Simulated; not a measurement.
# IrBaIn3, PBE0: a self-consistent calculation at fixed positions

Program: an electronic-structure code (development build), plane waves with its own PAW datasets. The cell is a known structure type with other elements put in, at an estimated volume. It was generated, and needn't be a real material.

## Input

Lengths are in Å, energies in eV and positions fractional. Keys for the starting density, mixing and convergence are left out.

```yaml
crystal:
  lattice:
    - [4.96521816, 0.0, 0.0]
    - [0.0, 4.96521816, 0.0]
    - [0.0, 0.0, 4.96521816]
  atoms:
    - { symbol: Ir, position: [0.0, 0.0, 0.0], spin: 1.0 }
    - { symbol: Ba, position: [0.5, 0.5, 0.5] }
    - { symbol: In, position: [0.5, 0.0, 0.0] }
    - { symbol: In, position: [0.0, 0.5, 0.0] }
    - { symbol: In, position: [0.0, 0.0, 0.5] }
kpoints:
  mp_grid: { grid: [2, 2, 2], shift: [0, 0, 0] }
magnetization:
  spin_polarized: true
scf:
  occupations: { method: fermi_dirac }
hamiltonian:
  pseudopotentials: { kind: paw }
  xc: pbe0
basis:
  ecutwfc: 420
```

## Result

The hybrid ran on the mesh above. Its free energy and density were then corrected to a 4×4×4 mesh, by adding the change that a PBE run showed between the two meshes.

- Free energy: -34692.1500 eV per cell, -6938.4300 eV per atom (its zero depends on the PAW datasets)
- Valence electrons: 66
- k-points at the start of the run: 4
- Spin: collinear, with every site's spin moment under 0.01 μB

Electrons near each atom are the smooth valence density's integral over a sphere (radii in Å: Ir 1.40, Ba 1.40, In 1.40). The spheres may overlap, only waves up to 11 Å⁻¹ are summed, and the values aren't ionic charges.

| Atom | Electrons |
|---|---|
| Ir 1 | 16.47 |
| Ba 2 | 7.44 |
| In 3 | 11.70 |
| In 4 | 11.70 |
| In 5 | 11.70 |

Long-wave Fourier components of the smooth valence density, as its integral over the cell times exp(-iG·r), in electrons:

| h k l | d, Å | Re | Im |
|---|---|---|---|
| 0 0 1 | 4.965 | 18.0 | 0.00 |
| 0 1 0 | 4.965 | 18.0 | 0.00 |
| 1 0 0 | 4.965 | 18.0 | 0.00 |
| 0 1 1 | 3.511 | 7.33 | 0.00 |
| 0 1 -1 | 3.511 | 7.33 | 0.00 |
| 1 0 1 | 3.511 | 7.33 | 0.00 |
| 1 0 -1 | 3.511 | 7.33 | 0.00 |
| 1 1 0 | 3.511 | 7.33 | 0.00 |
| 1 -1 0 | 3.511 | 7.33 | 0.00 |
| 1 1 1 | 2.867 | -15.2 | 0.00 |
| 1 1 -1 | 2.867 | -15.2 | 0.00 |
| 1 -1 1 | 2.867 | -15.2 | 0.00 |
| 1 -1 -1 | 2.867 | -15.2 | 0.00 |
| 0 0 2 | 2.483 | 28.8 | 0.00 |

This state isn't known to be the ground state.
